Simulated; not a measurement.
# K4Ge2As4, PBE: a self-consistent calculation at fixed positions

Program: an electronic-structure code (development build), plane waves with its own PAW datasets. The cell is strained, with displaced atoms. It was generated, and needn't be a real material.

## Input

Lengths are in Å, energies in eV and positions fractional. Keys for the starting density, mixing and convergence are left out.

```yaml
crystal:
  lattice:
    - [0.052321, -0.016538, 6.412064]
    - [6.482383, -3.432724, 3.268011]
    - [6.441568, 3.454487, -3.161803]
  atoms:
    - { symbol: K, position: [0.340941, 0.016186, 0.699491] }
    - { symbol: K, position: [0.642553, 0.988585, 0.296531] }
    - { symbol: K, position: [0.164937, 0.693666, 0.026611] }
    - { symbol: K, position: [0.835264, 0.30313, 0.981606] }
    - { symbol: Ge, position: [0.259985, 0.499783, 0.500493] }
    - { symbol: Ge, position: [0.745304, 0.503628, 0.492846] }
    - { symbol: As, position: [0.325243, 0.782886, 0.420662] }
    - { symbol: As, position: [0.675803, 0.225779, 0.57094] }
    - { symbol: As, position: [0.17688, 0.425867, 0.776059] }
    - { symbol: As, position: [0.82576, 0.57395, 0.220521] }
kpoints:
  mp_grid: { grid: [4, 3, 3], shift: [0.5, 0.5, 0.0] }
magnetization:
  spin_polarized: false
scf:
  occupations: { method: fermi_dirac }
  lower_state_search: "off"
hamiltonian:
  pseudopotentials: { kind: paw }
  xc: pbe
basis:
  ecutwfc: 420
```

## Result

- Free energy: -34169.2332 eV per cell, -3416.9233 eV per atom (its zero depends on the PAW datasets)
- Energy extrapolated to zero smearing: -34169.2318 eV per cell
- Valence electrons: 124
- k-points at the start of the run: 18
- Spin: not polarised

Electrons near each atom are the smooth valence density's integral over a sphere (radii in Å: K 1.40, Ge 1.40, As 1.40). The spheres may overlap, only waves up to 11 Å⁻¹ are summed, and the values aren't ionic charges.

| Atom | Electrons |
|---|---|
| K 1 | 7.84 |
| K 2 | 7.84 |
| K 3 | 7.85 |
| K 4 | 7.84 |
| Ge 5 | 13.20 |
| Ge 6 | 13.23 |
| As 7 | 14.20 |
| As 8 | 14.22 |
| As 9 | 14.16 |
| As 10 | 14.18 |

Long-wave Fourier components of the smooth valence density, as its integral over the cell times exp(-iG·r), in electrons:

| h k l | d, Å | Re | Im |
|---|---|---|---|
| 0 1 1 | 6.461 | 34.8 | 0.39 |
| 0 0 1 | 6.075 | -34.0 | -1.55 |
| 0 1 0 | 6.058 | -34.5 | -0.14 |
| 1 1 0 | 5.781 | 0.44 | -0.78 |
| 1 0 -1 | 5.706 | 1.13 | -0.37 |
| 1 1 -1 | 4.700 | 0.02 | 0.51 |
| 1 0 0 | 4.675 | -2.10 | -0.46 |
| 1 2 0 | 3.818 | 19.5 | -1.56 |
| 1 1 1 | 3.814 | -21.0 | 0.46 |
| 1 0 -2 | 3.783 | -19.6 | 2.55 |
| 1 -1 -1 | 3.762 | 19.4 | -1.08 |
| 0 1 2 | 3.655 | -25.0 | -0.64 |
| 0 2 1 | 3.644 | -25.5 | -0.73 |
| 1 2 1 | 3.603 | 0.78 | 0.68 |

This state isn't known to be the ground state.
